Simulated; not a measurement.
# Er4P8Cu4, RPBE: a self-consistent calculation at fixed positions

Program: an electronic-structure code (development build), plane waves with its own PAW datasets. The cell is strained, with displaced atoms. It was generated, and needn't be a real material.

## Input

Lengths are in Å, energies in eV and positions fractional. Keys for the starting density, mixing and convergence are left out.

```yaml
crystal:
  lattice:
    - [3.704176, -0.070793, -0.022359]
    - [-0.364458, 19.561356, 0.207676]
    - [-0.028113, 0.040353, 3.663761]
  atoms:
    - { symbol: Er, position: [0.241992, 0.124464, 0.711691] }
    - { symbol: Er, position: [0.275965, 0.637517, 0.732932] }
    - { symbol: Er, position: [0.72833, 0.871108, 0.210915] }
    - { symbol: Er, position: [0.63677, 0.38349, 0.176303] }
    - { symbol: P, position: [0.261516, 0.005326, 0.233139] }
    - { symbol: P, position: [0.117132, 0.486465, 0.21463] }
    - { symbol: P, position: [0.679772, 0.995612, 0.776604] }
    - { symbol: P, position: [0.740586, 0.511023, 0.796621] }
    - { symbol: Cu, position: [0.214972, 0.232427, 0.276769] }
    - { symbol: Cu, position: [0.247128, 0.74586, 0.294795] }
    - { symbol: Cu, position: [0.802107, 0.754778, 0.708185] }
    - { symbol: Cu, position: [0.746401, 0.253651, 0.73287] }
    - { symbol: P, position: [0.233443, 0.335144, 0.737428] }
    - { symbol: P, position: [0.289988, 0.816747, 0.823762] }
    - { symbol: P, position: [0.766265, 0.655698, 0.268033] }
    - { symbol: P, position: [0.740204, 0.163685, 0.310101] }
kpoints:
  mp_grid: { grid: [5, 1, 5], shift: [0.0, 0.5, 0.0] }
magnetization:
  spin_polarized: false
scf:
  occupations: { method: fermi_dirac }
  lower_state_search: "off"
hamiltonian:
  pseudopotentials: { kind: paw }
  xc: rpbe
basis:
  ecutwfc: 420
```

## Result

- Free energy: -80990.9466 eV per cell, -5061.9342 eV per atom (its zero depends on the PAW datasets)
- Energy extrapolated to zero smearing: -80989.9380 eV per cell
- Valence electrons: 204
- k-points at the start of the run: 13
- Spin: not polarised

Electrons near each atom are the smooth valence density's integral over a sphere (radii in Å: Er 1.40, P 1.39, Cu 1.40). The spheres may overlap, only waves up to 11 Å⁻¹ are summed, and the values aren't ionic charges.

| Atom | Electrons |
|---|---|
| Er 1 | 20.31 |
| Er 2 | 20.30 |
| Er 3 | 20.20 |
| Er 4 | 20.29 |
| P 5 | 4.46 |
| P 6 | 4.64 |
| P 7 | 4.45 |
| P 8 | 4.57 |
| Cu 9 | 18.96 |
| Cu 10 | 19.15 |
| Cu 11 | 19.12 |
| Cu 12 | 18.80 |
| P 13 | 4.78 |
| P 14 | 5.19 |
| P 15 | 4.81 |
| P 16 | 5.03 |

Long-wave Fourier components of the smooth valence density, as its integral over the cell times exp(-iG·r), in electrons:

| h k l | d, Å | Re | Im |
|---|---|---|---|
| 0 1 0 | 19.547 | 1.16 | 2.55 |
| 0 2 0 | 9.774 | -66.3 | -3.73 |
| 0 3 0 | 6.516 | -4.84 | -8.88 |
| 0 4 0 | 4.887 | 0.47 | 12.1 |
| 0 5 0 | 3.909 | 7.68 | -6.03 |
| 1 0 0 | 3.702 | -6.19 | -3.72 |
| 0 0 1 | 3.663 | -5.49 | 1.73 |
| 1 -1 0 | 3.663 | 7.36 | -5.75 |
| 0 1 1 | 3.614 | -4.60 | -3.58 |
| 1 1 0 | 3.613 | 3.94 | 3.32 |
| 0 1 -1 | 3.587 | -5.18 | -2.22 |
| 1 -2 0 | 3.506 | 48.2 | 15.6 |
| 0 2 1 | 3.454 | 62.2 | 14.3 |
| 1 2 0 | 3.420 | -63.9 | -7.05 |

This state isn't known to be the ground state.
